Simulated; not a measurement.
# Hg2Nd2Cs2Se5, PBE: a self-consistent calculation at fixed positions

Program: an electronic-structure code (development build), plane waves with its own PAW datasets. The cell is a crystal's, with a point defect. It was generated, and needn't be a real material.

## Input

Lengths are in Å, energies in eV and positions fractional. Keys for the starting density, mixing and convergence are left out.

```yaml
crystal:
  lattice:
    - [4.235795, -0.010889, -0.064973]
    - [2.137781, -7.830251, 0.210652]
    - [0.168412, 0.345144, -11.943252]
  atoms:
    - { symbol: Hg, position: [0.471167, 0.08709, 0.744796] }
    - { symbol: Hg, position: [0.564933, 0.912279, 0.251475] }
    - { symbol: Nd, position: [0.00035, 0.00376, 0.998928] }
    - { symbol: Nd, position: [0.996917, 0.002536, 0.503334] }
    - { symbol: Cs, position: [0.736887, 0.512993, 0.745706] }
    - { symbol: Cs, position: [0.244873, 0.488978, 0.250591] }
    - { symbol: Se, position: [0.362497, 0.255248, 0.953525] }
    - { symbol: Se, position: [0.639484, 0.749762, 0.043968] }
    - { symbol: Se, position: [0.37964, 0.25234, 0.54733] }
    - { symbol: Se, position: [0.063673, 0.878808, 0.746747] }
    - { symbol: Se, position: [0.928066, 0.125994, 0.247897] }
kpoints:
  mp_grid: { grid: [5, 3, 2], shift: [0.5, 0.0, 0.5] }
magnetization:
  spin_polarized: false
scf:
  occupations: { method: fermi_dirac }
  lower_state_search: "off"
hamiltonian:
  pseudopotentials: { kind: paw }
  xc: pbe
basis:
  ecutwfc: 420
```

## Result

- Free energy: -80984.2769 eV per cell, -7362.2070 eV per atom (its zero depends on the PAW datasets)
- Energy extrapolated to zero smearing: -80983.5761 eV per cell
- Valence electrons: 166
- k-points at the start of the run: 15
- Spin: not polarised

Electrons near each atom are the smooth valence density's integral over a sphere (radii in Å: Hg 1.40, Nd 1.40, Cs 1.40, Se 1.40). The spheres may overlap, only waves up to 11 Å⁻¹ are summed, and the values aren't ionic charges.

| Atom | Electrons |
|---|---|
| Hg 1 | 18.59 |
| Hg 2 | 18.60 |
| Nd 3 | 11.45 |
| Nd 4 | 11.46 |
| Cs 5 | 6.69 |
| Cs 6 | 6.68 |
| Se 7 | 14.98 |
| Se 8 | 15.00 |
| Se 9 | 15.02 |
| Se 10 | 15.05 |
| Se 11 | 15.03 |

Long-wave Fourier components of the smooth valence density, as its integral over the cell times exp(-iG·r), in electrons:

| h k l | d, Å | Re | Im |
|---|---|---|---|
| 0 0 1 | 11.923 | 14.0 | 5.05 |
| 0 1 0 | 7.814 | 61.8 | -15.7 |
| 0 1 -1 | 6.723 | -10.6 | 13.7 |
| 0 1 1 | 6.363 | 8.79 | 14.2 |
| 0 0 2 | 5.961 | -18.4 | -10.0 |
| 0 1 -2 | 4.883 | -23.3 | -10.1 |
| 0 1 2 | 4.608 | -10.8 | -12.6 |
| 1 1 0 | 4.094 | -16.1 | 13.1 |
| 1 0 0 | 4.080 | -14.2 | -4.55 |
| 0 0 3 | 3.974 | 11.7 | 11.2 |
| 1 0 1 | 3.914 | 11.7 | 4.55 |
| 0 2 0 | 3.907 | 2.12 | 0.47 |
| 1 1 1 | 3.887 | -24.0 | -9.94 |
| 1 1 -1 | 3.857 | 5.02 | -7.87 |

This state isn't known to be the ground state.
